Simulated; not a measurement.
# Cl2Au5S4P, r2SCAN: a self-consistent calculation at fixed positions

Program: an electronic-structure code (development build), plane waves with its own PAW datasets. The cell is a known structure type with other elements put in, then strained and with its atoms displaced. It was generated, and needn't be a real material.

## Input

Lengths are in Å, energies in eV and positions fractional. Keys for the starting density, mixing and convergence are left out.

```yaml
crystal:
  lattice:
    - [-7.347135, -0.015838, -0.005539]
    - [0.004678, -0.029444, 6.042939]
    - [0.014249, 5.52303, 2.995255]
  atoms:
    - { symbol: Cl, position: [0.511954, 0.32005, 0.61173] }
    - { symbol: Cl, position: [0.485171, 0.93516, 0.377818] }
    - { symbol: Au, position: [0.78655, 0.701659, 0.411124] }
    - { symbol: Au, position: [0.226942, 0.054552, 0.629203] }
    - { symbol: Au, position: [0.228322, 0.695601, 0.389836] }
    - { symbol: Au, position: [0.798229, 0.060002, 0.629621] }
    - { symbol: S, position: [0.972215, 0.104117, 0.321088] }
    - { symbol: S, position: [0.003612, 0.437295, 0.70471] }
    - { symbol: Au, position: [0.496423, 0.419642, 0.973115] }
    - { symbol: S, position: [0.76131, 0.634922, 0.023633] }
    - { symbol: S, position: [0.216218, 0.628592, 0.019888] }
    - { symbol: P, position: [0.948543, 0.461825, 0.974288] }
kpoints:
  mp_grid: { grid: [3, 4, 3], shift: [0.0, 0.5, 0.0] }
magnetization:
  spin_polarized: false
scf:
  occupations: { method: fermi_dirac, width: 0.0525 }
  lower_state_search: "off"
hamiltonian:
  pseudopotentials: { kind: paw }
  xc: r2scan
basis:
  ecutwfc: 500
```

## Result

- Free energy: -72364.9743 eV per cell, -6030.4145 eV per atom (its zero depends on the PAW datasets)
- Energy extrapolated to zero smearing: -72364.9743 eV per cell
- Valence electrons: 138
- k-points at the start of the run: 18
- Spin: not polarised

Electrons near each atom are the smooth valence density's integral over a sphere (radii in Å: Cl 1.28, Au 1.40, S 1.32, P 1.39). The spheres may overlap, only waves up to 11 Å⁻¹ are summed, and the values aren't ionic charges.

| Atom | Electrons |
|---|---|
| Cl 1 | 6.24 |
| Cl 2 | 6.30 |
| Au 3 | 17.84 |
| Au 4 | 17.73 |
| Au 5 | 17.85 |
| Au 6 | 17.91 |
| S 7 | 5.54 |
| S 8 | 5.88 |
| Au 9 | 17.76 |
| S 10 | 5.78 |
| S 11 | 5.35 |
| P 12 | 5.95 |

Long-wave Fourier components of the smooth valence density, as its integral over the cell times exp(-iG·r), in electrons:

| h k l | d, Å | Re | Im |
|---|---|---|---|
| 1 0 0 | 7.347 | -0.11 | 0.71 |
| 0 0 1 | 5.537 | -31.7 | 6.67 |
| 0 1 0 | 5.326 | -1.53 | 9.92 |
| 0 1 1 | 5.283 | -5.70 | -1.39 |
| 1 0 -1 | 4.431 | -14.0 | -0.23 |
| 1 0 1 | 4.413 | -16.5 | -0.16 |
| 1 1 0 | 4.314 | 12.2 | 8.16 |
| 1 -1 0 | 4.311 | 9.88 | -9.35 |
| 1 -1 -1 | 4.296 | 4.83 | -11.2 |
| 1 1 1 | 4.282 | 8.46 | 8.02 |
| 2 0 0 | 3.674 | -25.2 | 8.56 |
| 0 1 -1 | 3.164 | -51.2 | -24.3 |
| 0 1 2 | 3.137 | -49.4 | -18.1 |
| 2 0 -1 | 3.067 | 34.1 | -4.61 |

This state isn't known to be the ground state.
